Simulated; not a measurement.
# Ag2Cd2, PBE: a self-consistent calculation at fixed positions

Program: an electronic-structure code (development build), plane waves with its own PAW datasets. The cell is strained, with displaced atoms. It was generated, and needn't be a real material.

## Input

Lengths are in Å, energies in eV and positions fractional. Keys for the starting density, mixing and convergence are left out.

```yaml
crystal:
  lattice:
    - [3.371846, 0.000247, -3.406202]
    - [-0.017995, 3.365175, -0.018242]
    - [3.382087, -0.036238, 3.416443]
  atoms:
    - { symbol: Ag, position: [0.024019, 0.982385, 0.032197] }
    - { symbol: Ag, position: [0.517224, 0.934507, 0.451969] }
    - { symbol: Cd, position: [0.946319, 0.508418, 0.434017] }
    - { symbol: Cd, position: [0.512452, 0.49353, 0.997297] }
kpoints:
  mp_grid: { grid: [4, 5, 4], shift: [0.0, 0.0, 0.0] }
magnetization:
  spin_polarized: false
scf:
  occupations: { method: fermi_dirac }
  lower_state_search: "off"
hamiltonian:
  pseudopotentials: { kind: paw }
  xc: pbe
basis:
  ecutwfc: 420
```

## Result

- Free energy: -31689.2510 eV per cell, -7922.3127 eV per atom (its zero depends on the PAW datasets)
- Energy extrapolated to zero smearing: -31689.2219 eV per cell
- Valence electrons: 78
- k-points at the start of the run: 42
- Spin: not polarised

Electrons near each atom are the smooth valence density's integral over a sphere (radii in Å: Ag 1.40, Cd 1.40). The spheres may overlap, only waves up to 11 Å⁻¹ are summed, and the values aren't ionic charges.

| Atom | Electrons |
|---|---|
| Ag 1 | 18.14 |
| Ag 2 | 18.15 |
| Cd 3 | 18.92 |
| Cd 4 | 18.80 |

Long-wave Fourier components of the smooth valence density, as its integral over the cell times exp(-iG·r), in electrons:

| h k l | d, Å | Re | Im |
|---|---|---|---|
| 0 0 1 | 4.807 | 1.82 | -14.5 |
| 1 0 0 | 4.793 | -0.99 | 6.21 |
| 1 0 -1 | 3.411 | -2.68 | -2.28 |
| 1 0 1 | 3.377 | 1.21 | -11.1 |
| 0 1 0 | 3.365 | -2.82 | 7.16 |
| 0 1 -1 | 2.776 | -1.88 | -3.67 |
| 1 -1 0 | 2.754 | 2.05 | -3.47 |
| 1 1 0 | 2.754 | 1.03 | -8.02 |
| 0 1 1 | 2.737 | 2.03 | -5.05 |
| 1 1 -1 | 2.409 | 43.1 | -0.38 |
| 0 0 2 | 2.403 | 36.9 | 10.5 |
| 1 -1 1 | 2.396 | 38.2 | 0.06 |
| 2 0 0 | 2.396 | 39.8 | -0.05 |
| 1 -1 -1 | 2.383 | 39.4 | -9.92 |

This state isn't known to be the ground state.
